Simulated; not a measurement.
# HgLu, PBE: a self-consistent calculation at fixed positions

Program: an electronic-structure code (development build), plane waves with its own PAW datasets. The cell matches entry 1523433 of the Crystallography Open Database, at 1.008 times its volume per atom.

## Input

Lengths are in Å, energies in eV and positions fractional. Keys for the starting density, mixing and convergence are left out.

```yaml
crystal:
  lattice:
    - [3.616204, 0.0, 0.0]
    - [0.0, 3.616204, 0.0]
    - [0.0, 0.0, 3.616204]
  atoms:
    - { symbol: Hg, position: [0.0, 0.0, 0.0] }
    - { symbol: Lu, position: [0.5, 0.5, 0.5] }
kpoints:
  mp_grid: { grid: [5, 5, 5], shift: [0.0, 0.0, 0.0] }
magnetization:
  spin_polarized: false
scf:
  occupations: { method: fermi_dirac }
  lower_state_search: "off"
hamiltonian:
  pseudopotentials: { kind: paw }
  xc: pbe
basis:
  ecutwfc: 420
```

## Result

- Free energy: -28546.7177 eV per cell, -14273.3589 eV per atom (its zero depends on the PAW datasets)
- Energy extrapolated to zero smearing: -28546.6799 eV per cell
- Valence electrons: 45
- k-points at the start of the run: 10
- Spin: not polarised

Electrons near each atom are the smooth valence density's integral over a sphere (radii in Å: Hg 1.40, Lu 1.40). The spheres may overlap, only waves up to 11 Å⁻¹ are summed, and the values aren't ionic charges.

| Atom | Electrons |
|---|---|
| Hg 1 | 18.75 |
| Lu 2 | 22.81 |

Long-wave Fourier components of the smooth valence density, as its integral over the cell times exp(-iG·r), in electrons:

| h k l | d, Å | Re | Im |
|---|---|---|---|
| 0 0 1 | 3.616 | -4.55 | 0.00 |
| 0 1 0 | 3.616 | -4.55 | 0.00 |
| 1 0 0 | 3.616 | -4.55 | 0.00 |
| 0 1 1 | 2.557 | 26.1 | 0.00 |
| 0 1 -1 | 2.557 | 26.1 | 0.00 |
| 1 0 1 | 2.557 | 26.1 | 0.00 |
| 1 0 -1 | 2.557 | 26.1 | 0.00 |
| 1 1 0 | 2.557 | 26.1 | 0.00 |
| 1 -1 0 | 2.557 | 26.1 | 0.00 |
| 1 1 1 | 2.088 | -4.97 | 0.00 |
| 1 1 -1 | 2.088 | -4.97 | 0.00 |
| 1 -1 1 | 2.088 | -4.97 | 0.00 |
| 1 -1 -1 | 2.088 | -4.97 | 0.00 |
| 0 0 2 | 1.808 | 17.7 | 0.00 |

This state isn't known to be the ground state.
